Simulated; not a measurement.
# SiAs, r2SCAN: a self-consistent calculation at fixed positions

Program: an electronic-structure code (development build), plane waves with its own PAW datasets. The cell is a known structure type with other elements put in, then strained and with its atoms displaced. It was generated, and needn't be a real material.

## Input

Lengths are in Å, energies in eV and positions fractional. Keys for the starting density, mixing and convergence are left out.

```yaml
crystal:
  lattice:
    - [0.051894, 2.775648, 2.749722]
    - [2.775712, -0.021053, 2.822669]
    - [2.684738, 2.757621, 0.069921]
  atoms:
    - { symbol: Si, position: [0.149037, 0.897346, 0.051086] }
    - { symbol: As, position: [0.261659, 0.226715, 0.196977] }
kpoints:
  mp_grid: { grid: [6, 6, 6], shift: [0.5, 0.0, 0.0] }
magnetization:
  spin_polarized: false
scf:
  occupations: { method: fermi_dirac }
  lower_state_search: "off"
hamiltonian:
  pseudopotentials: { kind: paw }
  xc: r2scan
basis:
  ecutwfc: 500
```

## Result

- Free energy: -5501.0594 eV per cell, -2750.5297 eV per atom (its zero depends on the PAW datasets)
- Energy extrapolated to zero smearing: -5501.0408 eV per cell
- Valence electrons: 19
- k-points at the start of the run: 108
- Spin: not polarised

Electrons near each atom are the smooth valence density's integral over a sphere (radii in Å: Si 1.40, As 1.40). The spheres may overlap, only waves up to 11 Å⁻¹ are summed, and the values aren't ionic charges.

| Atom | Electrons |
|---|---|
| Si 1 | 3.81 |
| As 2 | 14.56 |

Long-wave Fourier components of the smooth valence density, as its integral over the cell times exp(-iG·r), in electrons:

| h k l | d, Å | Re | Im |
|---|---|---|---|
| 0 1 0 | 3.240 | 2.62 | -9.75 |
| 1 1 1 | 3.207 | -3.23 | 8.90 |
| 1 0 0 | 3.125 | -0.08 | -11.2 |
| 0 0 1 | 3.098 | 4.43 | -10.1 |
| 1 0 1 | 2.777 | -9.00 | -3.23 |
| 1 1 0 | 2.748 | -8.74 | -0.96 |
| 0 1 1 | 2.701 | -7.61 | -4.14 |
| 1 2 1 | 1.979 | 5.86 | 3.66 |
| 0 1 -1 | 1.954 | 6.85 | -1.28 |
| 2 1 1 | 1.953 | 6.54 | 2.29 |
| 1 -1 0 | 1.950 | 6.78 | -1.53 |
| 1 1 2 | 1.923 | 4.98 | 4.63 |
| 1 0 -1 | 1.878 | 6.17 | -2.66 |
| 1 -1 1 | 1.684 | 0.70 | -5.73 |

This state isn't known to be the ground state.
